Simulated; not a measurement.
# Si2ThPd2, PBE with spin-orbit coupling: a self-consistent calculation at fixed positions

Program: an electronic-structure code (development build), plane waves with its own PAW datasets. The cell is a known structure type with other elements put in, then strained and with its atoms displaced. It was generated, and needn't be a real material.

## Input

Lengths are in Å, energies in eV and positions fractional. Keys for the starting density, mixing and convergence are left out.

```yaml
crystal:
  lattice:
    - [0.043601, 4.18363, -0.001735]
    - [4.229463, 0.043601, -0.008595]
    - [2.146595, 2.115647, -4.985573]
  atoms:
    - { symbol: Si, position: [0.34821, 0.361321, 0.27199] }
    - { symbol: Si, position: [0.674424, 0.608496, 0.764549] }
    - { symbol: Th, position: [0.980476, 0.021108, 0.978341] }
    - { symbol: Pd, position: [0.724943, 0.250857, 0.491795], spin: 1, spin_axis: [0.36846, 0.36315, -0.85578] }
    - { symbol: Pd, position: [0.259791, 0.754374, 0.491418], spin: 1, spin_axis: [0.36846, 0.36315, -0.85578] }
kpoints:
  mp_grid: { grid: [5, 5, 4], shift: [0.5, 0.5, 0.0] }
magnetization:
  noncollinear: true
  spin_orbit: true
scf:
  occupations: { method: fermi_dirac, width: 0.053 }
hamiltonian:
  pseudopotentials: { kind: paw_fr }
  xc: pbe
basis:
  ecutwfc: 420
```

## Result

- Free energy: -28532.4451 eV per cell, -5706.4890 eV per atom (its zero depends on the PAW datasets)
- Energy extrapolated to zero smearing: -28532.4363 eV per cell
- Valence electrons: 56
- k-points at the start of the run: 100
- Spin: spinor wavefunctions, with every site's spin moment under 0.01 μB

Electrons near each atom are the smooth valence density's integral over a sphere (radii in Å: Si 1.40, Th 1.40, Pd 1.40). The spheres may overlap, only waves up to 11 Å⁻¹ are summed, and the values aren't ionic charges.

| Atom | Electrons |
|---|---|
| Si 1 | 3.85 |
| Si 2 | 3.70 |
| Th 3 | 8.52 |
| Pd 4 | 17.64 |
| Pd 5 | 17.67 |

Long-wave Fourier components of the smooth valence density, as its integral over the cell times exp(-iG·r), in electrons:

| h k l | d, Å | Re | Im |
|---|---|---|---|
| 0 0 1 | 4.980 | -22.9 | -0.54 |
| 0 1 1 | 3.898 | 2.98 | 0.04 |
| 0 1 0 | 3.887 | 3.39 | -1.05 |
| 1 0 1 | 3.858 | 5.42 | 2.41 |
| 1 0 0 | 3.856 | 0.81 | 0.76 |
| 1 1 1 | 3.005 | -17.3 | -1.70 |
| 1 -1 0 | 2.943 | -17.4 | -0.93 |
| 0 1 2 | 2.617 | 3.86 | 0.26 |
| 0 1 -1 | 2.606 | 3.24 | -0.51 |
| 1 0 2 | 2.602 | 0.95 | 0.49 |
| 1 0 -1 | 2.600 | 6.07 | 0.01 |
| 1 1 2 | 2.577 | 22.7 | 3.40 |
| 1 1 0 | 2.569 | 22.4 | 0.61 |
| 1 -1 -1 | 2.537 | 22.0 | 0.56 |

This state isn't known to be the ground state.
